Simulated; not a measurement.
# LaO, a composed functional: a self-consistent calculation at fixed positions

Program: an electronic-structure code (development build), plane waves with its own PAW datasets. The system is an isolated atom, molecule or cluster in a periodic box.

## Input

Lengths are in Å, energies in eV and positions fractional. Keys for the starting density, mixing and convergence are left out.

```yaml
crystal:
  lattice:
    - [11.725517, 0.0, 0.0]
    - [0.0, 11.942251, 0.0]
    - [0.0, 0.0, 12.334256]
  atoms:
    - { symbol: La, position: [0.544287, 0.707982, 0.2537] }
    - { symbol: O, position: [0.622264, 0.500649, 0.213805] }
kpoints:
  mp_grid: { grid: [1, 1, 1], shift: [0.0, 0.0, 0.0] }
magnetization:
  spin_polarized: false
scf:
  occupations: { method: fermi_dirac }
  lower_state_search: "off"
hamiltonian:
  pseudopotentials: { kind: paw }
  xc: { exchange: r2scan, correlation: pbe }
basis:
  ecutwfc: 500
```

## Result

- Free energy: -6826.3098 eV per cell, -3413.1549 eV per atom (its zero depends on the PAW datasets)
- Energy extrapolated to zero smearing: -6826.2242 eV per cell
- Valence electrons: 17
- k-points at the start of the run: 1
- Spin: not polarised

Electrons near each atom are the smooth valence density's integral over a sphere (radii in Å: La 1.40, O 0.95). The spheres may overlap, only waves up to 11 Å⁻¹ are summed, and the values aren't ionic charges.

| Atom | Electrons |
|---|---|
| La 1 | 8.13 |
| O 2 | 5.34 |

Long-wave Fourier components of the smooth valence density, as its integral over the cell times exp(-iG·r), in electrons:

| h k l | d, Å | Re | Im |
|---|---|---|---|
| 0 0 1 | 12.334 | 1.27 | -15.9 |
| 0 1 0 | 11.942 | -9.08 | 9.19 |
| 1 0 0 | 11.726 | -14.0 | 7.20 |
| 0 1 1 | 8.580 | 7.15 | 8.40 |
| 0 1 -1 | 8.580 | -9.93 | -8.79 |
| 1 0 1 | 8.498 | 5.94 | 14.0 |
| 1 0 -1 | 8.498 | -7.63 | -12.1 |
| 1 1 0 | 8.367 | 4.44 | -13.5 |
| 1 -1 0 | 8.367 | 9.20 | 3.13 |
| 1 1 1 | 6.924 | -11.6 | -5.02 |
| 1 1 -1 | 6.924 | 13.7 | 3.45 |
| 1 -1 1 | 6.924 | 3.74 | -9.82 |
| 1 -1 -1 | 6.924 | -1.95 | 7.55 |
| 0 0 2 | 6.167 | -13.2 | -2.34 |

This state isn't known to be the ground state.
